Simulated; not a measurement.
# Mg4Pt4Sm4, PBE: a self-consistent calculation at fixed positions

Program: an electronic-structure code (development build), plane waves with its own PAW datasets. The cell is a known structure type with other elements put in, then strained and with its atoms displaced. It was generated, and needn't be a real material.

## Input

Lengths are in Å, energies in eV and positions fractional. Keys for the starting density, mixing and convergence are left out.

```yaml
crystal:
  lattice:
    - [7.466318, 0.050189, -0.311785]
    - [0.029312, 4.285109, -0.078868]
    - [-0.35828, -0.155179, 8.566383]
  atoms:
    - { symbol: Mg, position: [0.156847, 0.295441, 0.090521] }
    - { symbol: Mg, position: [0.359354, 0.727905, 0.587886] }
    - { symbol: Mg, position: [0.655263, 0.269798, 0.454752] }
    - { symbol: Mg, position: [0.885025, 0.758289, 0.926834] }
    - { symbol: Pt, position: [0.293556, 0.256514, 0.421488] }
    - { symbol: Pt, position: [0.228825, 0.712296, 0.881769] }
    - { symbol: Pt, position: [0.792882, 0.252029, 0.102684] }
    - { symbol: Pt, position: [0.740113, 0.722782, 0.637094] }
    - { symbol: Sm, position: [0.054378, 0.241773, 0.661804] }
    - { symbol: Sm, position: [0.493889, 0.731122, 0.206033] }
    - { symbol: Sm, position: [0.530999, 0.240812, 0.846047] }
    - { symbol: Sm, position: [0.977732, 0.716993, 0.331358] }
kpoints:
  mp_grid: { grid: [3, 4, 2], shift: [0.5, 0.5, 0.5] }
magnetization:
  spin_polarized: false
scf:
  occupations: { method: fermi_dirac }
  lower_state_search: "off"
hamiltonian:
  pseudopotentials: { kind: paw }
  xc: pbe
basis:
  ecutwfc: 420
```

## Result

- Free energy: -90756.7214 eV per cell, -7563.0601 eV per atom (its zero depends on the PAW datasets)
- Energy extrapolated to zero smearing: -90755.0596 eV per cell
- Valence electrons: 176
- k-points at the start of the run: 12
- Spin: not polarised

Electrons near each atom are the smooth valence density's integral over a sphere (radii in Å: Mg 1.40, Pt 1.40, Sm 1.40). The spheres may overlap, only waves up to 11 Å⁻¹ are summed, and the values aren't ionic charges.

| Atom | Electrons |
|---|---|
| Mg 1 | 9.06 |
| Mg 2 | 9.25 |
| Mg 3 | 9.16 |
| Mg 4 | 9.17 |
| Pt 5 | 17.04 |
| Pt 6 | 17.00 |
| Pt 7 | 16.99 |
| Pt 8 | 16.98 |
| Sm 9 | 13.75 |
| Sm 10 | 13.66 |
| Sm 11 | 13.70 |
| Sm 12 | 13.69 |

Long-wave Fourier components of the smooth valence density, as its integral over the cell times exp(-iG·r), in electrons:

| h k l | d, Å | Re | Im |
|---|---|---|---|
| 0 0 1 | 8.540 | -3.19 | 5.19 |
| 1 0 0 | 7.446 | 1.44 | -1.53 |
| 1 0 -1 | 5.859 | 2.68 | 4.20 |
| 1 0 1 | 5.395 | 7.62 | 4.30 |
| 0 1 0 | 4.283 | -13.0 | -0.58 |
| 0 0 2 | 4.270 | 4.90 | -1.31 |
| 0 1 -1 | 3.884 | 10.3 | -0.79 |
| 1 0 -2 | 3.845 | -21.7 | 2.12 |
| 0 1 1 | 3.775 | -8.90 | 2.63 |
| 1 1 0 | 3.731 | -2.57 | 5.25 |
| 2 0 0 | 3.723 | -16.0 | 2.49 |
| 1 -1 0 | 3.695 | 0.92 | 0.75 |
| 1 0 2 | 3.578 | 23.2 | -7.61 |
| 2 0 -1 | 3.522 | -7.29 | 7.10 |

This state isn't known to be the ground state.
